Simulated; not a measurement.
# Tl3Ru3O9, LDA: a self-consistent calculation at fixed positions

Program: an electronic-structure code (development build), plane waves with its own PAW datasets. The cell is a known structure type with other elements put in, at an estimated volume. It was generated, and needn't be a real material.

## Input

Lengths are in Å, energies in eV and positions fractional. Keys for the starting density, mixing and convergence are left out.

```yaml
crystal:
  lattice:
    - [2.76510428, 4.78929939, 0.0]
    - [-2.76510428, 4.78929939, 0.0]
    - [0.0, -3.19286559, 6.92501215]
  atoms:
    - { symbol: Tl, position: [0.0, 0.0, 0.0] }
    - { symbol: Ru, position: [0.5, 0.5, 0.5] }
    - { symbol: Tl, position: [0.218, 0.218, 0.654] }
    - { symbol: Tl, position: [0.782, 0.782, 0.346] }
    - { symbol: O, position: [0.5, 0.5, 0.0] }
    - { symbol: O, position: [0.0, 0.5, 0.0] }
    - { symbol: O, position: [0.5, 0.0, 0.0] }
    - { symbol: Ru, position: [0.367, 0.367, 0.101] }
    - { symbol: Ru, position: [0.633, 0.633, 0.899] }
    - { symbol: O, position: [0.7335, 0.1995, 0.6665] }
    - { symbol: O, position: [0.7335, 0.7335, 0.6665] }
    - { symbol: O, position: [0.1995, 0.7335, 0.6665] }
    - { symbol: O, position: [0.2665, 0.8005, 0.3335] }
    - { symbol: O, position: [0.8005, 0.2665, 0.3335] }
    - { symbol: O, position: [0.2665, 0.2665, 0.3335] }
kpoints:
  mp_grid: { grid: [4, 4, 3], shift: [0.0, 0.0, 0.0] }
magnetization:
  spin_polarized: false
scf:
  occupations: { method: fermi_dirac }
  lower_state_search: "off"
hamiltonian:
  pseudopotentials: { kind: paw }
  xc: lda
basis:
  ecutwfc: 420
```

## Result

- Free energy: -55695.2471 eV per cell, -3713.0165 eV per atom (its zero depends on the PAW datasets)
- Energy extrapolated to zero smearing: -55695.0731 eV per cell
- Valence electrons: 141
- k-points at the start of the run: 17
- Spin: not polarised

Electrons near each atom are the smooth valence density's integral over a sphere (radii in Å: Tl 1.40, Ru 1.40, O 0.95). The spheres may overlap, only waves up to 11 Å⁻¹ are summed, and the values aren't ionic charges.

| Atom | Electrons |
|---|---|
| Tl 1 | 11.27 |
| Ru 2 | 15.42 |
| Tl 3 | 11.17 |
| Tl 4 | 11.17 |
| O 5 | 5.93 |
| O 6 | 5.93 |
| O 7 | 5.93 |
| Ru 8 | 16.61 |
| Ru 9 | 16.61 |
| O 10 | 5.47 |
| O 11 | 5.47 |
| O 12 | 5.47 |
| O 13 | 5.47 |
| O 14 | 5.47 |
| O 15 | 5.47 |

Long-wave Fourier components of the smooth valence density, as its integral over the cell times exp(-iG·r), in electrons:

| h k l | d, Å | Re | Im |
|---|---|---|---|
| 0 0 1 | 6.925 | 6.90 | 0.00 |
| 0 1 0 | 4.667 | -19.8 | 0.00 |
| 1 0 0 | 4.667 | -19.8 | 0.00 |
| 1 1 -1 | 4.667 | -19.8 | 0.00 |
| 0 1 -1 | 4.349 | 5.58 | 0.00 |
| 1 1 0 | 4.349 | 5.58 | 0.00 |
| 1 0 -1 | 4.349 | 5.58 | 0.00 |
| 0 1 1 | 3.521 | -4.98 | 0.00 |
| 1 0 1 | 3.521 | -4.98 | 0.00 |
| 1 1 -2 | 3.521 | -4.98 | 0.00 |
| 0 0 2 | 3.462 | 18.9 | 0.00 |
| 0 1 -2 | 3.139 | 6.39 | 0.00 |
| 1 1 1 | 3.139 | 6.39 | 0.00 |
| 1 0 -2 | 3.139 | 6.39 | 0.00 |

This state isn't known to be the ground state.
